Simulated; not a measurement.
# F6TiAg, PBE: a self-consistent calculation at fixed positions

Program: an electronic-structure code (development build), plane waves with its own PAW datasets. The cell matches entry 1509334 of the Crystallography Open Database, at 0.983 times its volume per atom.

## Input

Lengths are in Å, energies in eV and positions fractional. Keys for the starting density, mixing and convergence are left out.

```yaml
crystal:
  lattice:
    - [5.130973, 0.0, 0.0]
    - [-2.4464, 4.511338, 0.0]
    - [-0.125072, -2.98017, 4.79033]
  atoms:
    - { symbol: F, position: [0.5802, 0.4397, 0.7236] }
    - { symbol: F, position: [0.4198, 0.5603, 0.2764] }
    - { symbol: Ti, position: [0.5, 0.0, 0.5] }
    - { symbol: F, position: [0.2685, 0.8775, 0.7277] }
    - { symbol: F, position: [0.7315, 0.1225, 0.2723] }
    - { symbol: F, position: [0.8632, 0.1258, 0.7329] }
    - { symbol: F, position: [0.1368, 0.8742, 0.2671] }
    - { symbol: Ag, position: [0.0, 0.0, 0.0] }
kpoints:
  mp_grid: { grid: [4, 5, 4], shift: [0.5, 0.5, 0.5] }
magnetization:
  spin_polarized: false
scf:
  occupations: { method: fermi_dirac }
  lower_state_search: "off"
hamiltonian:
  pseudopotentials: { kind: paw }
  xc: pbe
basis:
  ecutwfc: 420
```

## Result

- Free energy: -14943.7345 eV per cell, -1867.9668 eV per atom (its zero depends on the PAW datasets)
- Energy extrapolated to zero smearing: -14943.6528 eV per cell
- Valence electrons: 73
- k-points at the start of the run: 40
- Spin: not polarised

Electrons near each atom are the smooth valence density's integral over a sphere (radii in Å: F 0.96, Ti 1.40, Ag 1.40). The spheres may overlap, only waves up to 11 Å⁻¹ are summed, and the values aren't ionic charges.

| Atom | Electrons |
|---|---|
| F 1 | 6.72 |
| F 2 | 6.72 |
| Ti 3 | 12.43 |
| F 4 | 6.71 |
| F 5 | 6.71 |
| F 6 | 6.71 |
| F 7 | 6.71 |
| Ag 8 | 17.88 |

Long-wave Fourier components of the smooth valence density, as the integral over the cell of the density times exp(-iG·r), in electrons:

| h k l | d, Å | Re | Im |
|---|---|---|---|
| 0 0 1 | 4.790 | 1.19 | 0.00 |
| 0 1 -1 | 4.297 | 1.26 | 0.00 |
| 1 0 0 | 4.296 | 2.04 | 0.00 |
| 1 -1 0 | 4.228 | 3.59 | 0.00 |
| 0 1 0 | 3.831 | 28.5 | 0.00 |
| 1 0 -1 | 3.830 | 26.6 | 0.00 |
| 1 -1 1 | 3.740 | 27.3 | 0.00 |
| 0 1 -2 | 2.803 | 14.3 | 0.00 |
| 1 0 1 | 2.803 | 17.0 | 0.00 |
| 1 -1 -1 | 2.800 | 14.5 | 0.00 |
| 1 1 -1 | 2.625 | 5.65 | 0.00 |
| 1 -2 1 | 2.565 | 3.53 | 0.00 |
| 2 -1 0 | 2.564 | 2.24 | 0.00 |
| 0 1 1 | 2.430 | 8.06 | 0.00 |

This state isn't known to be the ground state.
